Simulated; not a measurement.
# KEuS2, BLYP with spin-orbit coupling: a self-consistent calculation at fixed positions

Program: an electronic-structure code (development build), plane waves with its own PAW datasets. The cell is a known structure type with other elements put in, at an estimated volume. It was generated, and needn't be a real material.

## Input

Lengths are in Å, energies in eV and positions fractional. Keys for the starting density, mixing and convergence are left out.

```yaml
crystal:
  lattice:
    - [4.127923, 0.0, 0.0]
    - [-2.063961, 3.574886, 0.0]
    - [0.0, -2.383254, 7.575413]
  atoms:
    - { symbol: K, position: [0.0, 0.0, 0.0] }
    - { symbol: Eu, position: [0.5, 0.0, 0.5], spin: 7, spin_axis: [0.0, -0.3001, 0.95391] }
    - { symbol: S, position: [0.23346, 0.46692, 0.70038] }
    - { symbol: S, position: [0.76654, 0.53308, 0.29962] }
kpoints:
  mp_grid: { grid: [5, 5, 3], shift: [0.0, 0.0, 0.5] }
magnetization:
  noncollinear: true
  spin_orbit: true
scf:
  occupations: { method: methfessel_paxton, width: 0.1267 }
hamiltonian:
  pseudopotentials: { kind: paw_fr }
  xc: blyp
basis:
  ecutwfc: 420
```

## Result

- Free energy: -12160.5257 eV per cell, -3040.1314 eV per atom (its zero depends on the PAW datasets)
- Energy extrapolated to zero smearing: -12160.5269 eV per cell
- Valence electrons: 38
- k-points at the start of the run: 24
- Spin: spinor wavefunctions
- Total spin moment of the cell: about (0.0, 0.0, 6.0) μB

Electrons near each atom are the smooth valence density's integral over a sphere (radii in Å: K 1.40, Eu 1.40, S 1.32). The spheres may overlap, only waves up to 11 Å⁻¹ are summed, and the values aren't ionic charges. The spin moments are the program's own, under a smooth weight round each atom that overlaps its neighbours', so an atom can show some of a neighbour's spin and they needn't add up to the total.

| Atom | Electrons | Spin moment (x, y, z), μB |
|---|---|---|
| K 1 | 7.83 | 0.00, 0.00, 0.00 |
| Eu 2 | 14.71 | 0.00, 0.01, 5.98 |
| S 3 | 5.35 | 0.00, 0.00, -0.13 |
| S 4 | 5.35 | 0.00, 0.00, -0.13 |

Long-wave Fourier components of the smooth valence density, as its integral over the cell times exp(-iG·r), in electrons:

| h k l | d, Å | Re | Im |
|---|---|---|---|
| 0 0 1 | 7.575 | -10.5 | 0.00 |
| 0 0 2 | 3.788 | 11.4 | 0.00 |
| 1 0 0 | 3.531 | -4.43 | 0.00 |
| 1 -1 0 | 3.531 | -4.43 | 0.00 |
| 0 1 -1 | 3.531 | -4.43 | 0.00 |
| 0 1 0 | 3.410 | 9.84 | 0.00 |
| 1 0 -1 | 3.410 | 9.84 | 0.00 |
| 1 -1 1 | 3.410 | 9.84 | 0.00 |
| 1 -1 -1 | 3.026 | 19.8 | 0.00 |
| 1 0 1 | 3.026 | 19.8 | 0.00 |
| 0 1 -2 | 3.026 | 19.8 | 0.00 |
| 0 1 1 | 2.810 | -1.95 | 0.00 |
| 1 0 -2 | 2.810 | -1.95 | 0.00 |
| 1 -1 2 | 2.810 | -1.95 | 0.00 |

This state isn't known to be the ground state.
